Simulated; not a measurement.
# Se3TeYb2Na2, PBE: a self-consistent calculation at fixed positions

Program: an electronic-structure code (development build), plane waves with its own PAW datasets. The cell is a crystal's, with a point defect. It was generated, and needn't be a real material.

## Input

Lengths are in Å, energies in eV and positions fractional. Keys for the starting density, mixing and convergence are left out.

```yaml
crystal:
  lattice:
    - [5.88559, 3.54576, -0.166169]
    - [-1.91858, 3.470791, 0.025295]
    - [1.798637, 1.137483, 6.787988]
  atoms:
    - { symbol: Se, position: [0.302257, 0.52705, 0.756287] }
    - { symbol: Se, position: [0.718225, 0.970748, 0.801284] }
    - { symbol: Se, position: [0.240357, 0.021423, 0.24551] }
    - { symbol: Te, position: [0.779895, 0.527088, 0.21561] }
    - { symbol: Yb, position: [0.004854, 0.010895, 0.973949] }
    - { symbol: Yb, position: [0.507197, 0.48941, 0.99561] }
    - { symbol: Na, position: [0.012295, 0.484127, 0.518329] }
    - { symbol: Na, position: [0.459206, 0.988501, 0.519571] }
kpoints:
  mp_grid: { grid: [3, 5, 3], shift: [0.5, 0.0, 0.5] }
magnetization:
  spin_polarized: false
scf:
  occupations: { method: fermi_dirac }
  lower_state_search: "off"
hamiltonian:
  pseudopotentials: { kind: paw }
  xc: pbe
basis:
  ecutwfc: 420
```

## Result

- Free energy: -53959.0195 eV per cell, -6744.8774 eV per atom (its zero depends on the PAW datasets)
- Energy extrapolated to zero smearing: -53958.8609 eV per cell
- Valence electrons: 130
- k-points at the start of the run: 23
- Spin: not polarised

Electrons near each atom are the smooth valence density's integral over a sphere (radii in Å: Se 1.40, Te 1.40, Yb 1.40, Na 1.40). The spheres may overlap, only waves up to 11 Å⁻¹ are summed, and the values aren't ionic charges.

| Atom | Electrons |
|---|---|
| Se 1 | 15.25 |
| Se 2 | 15.28 |
| Se 3 | 15.08 |
| Te 4 | 14.35 |
| Yb 5 | 22.18 |
| Yb 6 | 22.30 |
| Na 7 | 8.30 |
| Na 8 | 8.44 |

Long-wave Fourier components of the smooth valence density, as its integral over the cell times exp(-iG·r), in electrons:

| h k l | d, Å | Re | Im |
|---|---|---|---|
| 0 0 1 | 6.837 | 35.8 | 6.16 |
| 1 0 0 | 6.603 | -3.90 | -2.70 |
| 1 0 1 | 5.579 | -1.61 | 1.48 |
| 1 0 -1 | 4.206 | 0.00 | 15.6 |
| 0 1 0 | 3.963 | 1.16 | 2.01 |
| 0 1 1 | 3.450 | -2.60 | -0.89 |
| 1 0 2 | 3.448 | -0.29 | 4.58 |
| 1 1 0 | 3.446 | 18.3 | -4.00 |
| 0 0 2 | 3.418 | 5.25 | 6.34 |
| 0 1 -1 | 3.408 | 4.78 | -1.23 |
| 2 0 1 | 3.357 | 14.9 | 0.98 |
| 1 -1 0 | 3.351 | 24.8 | 0.15 |
| 2 0 0 | 3.301 | 6.32 | 4.69 |
| 1 1 1 | 3.291 | 4.86 | 9.96 |

This state isn't known to be the ground state.
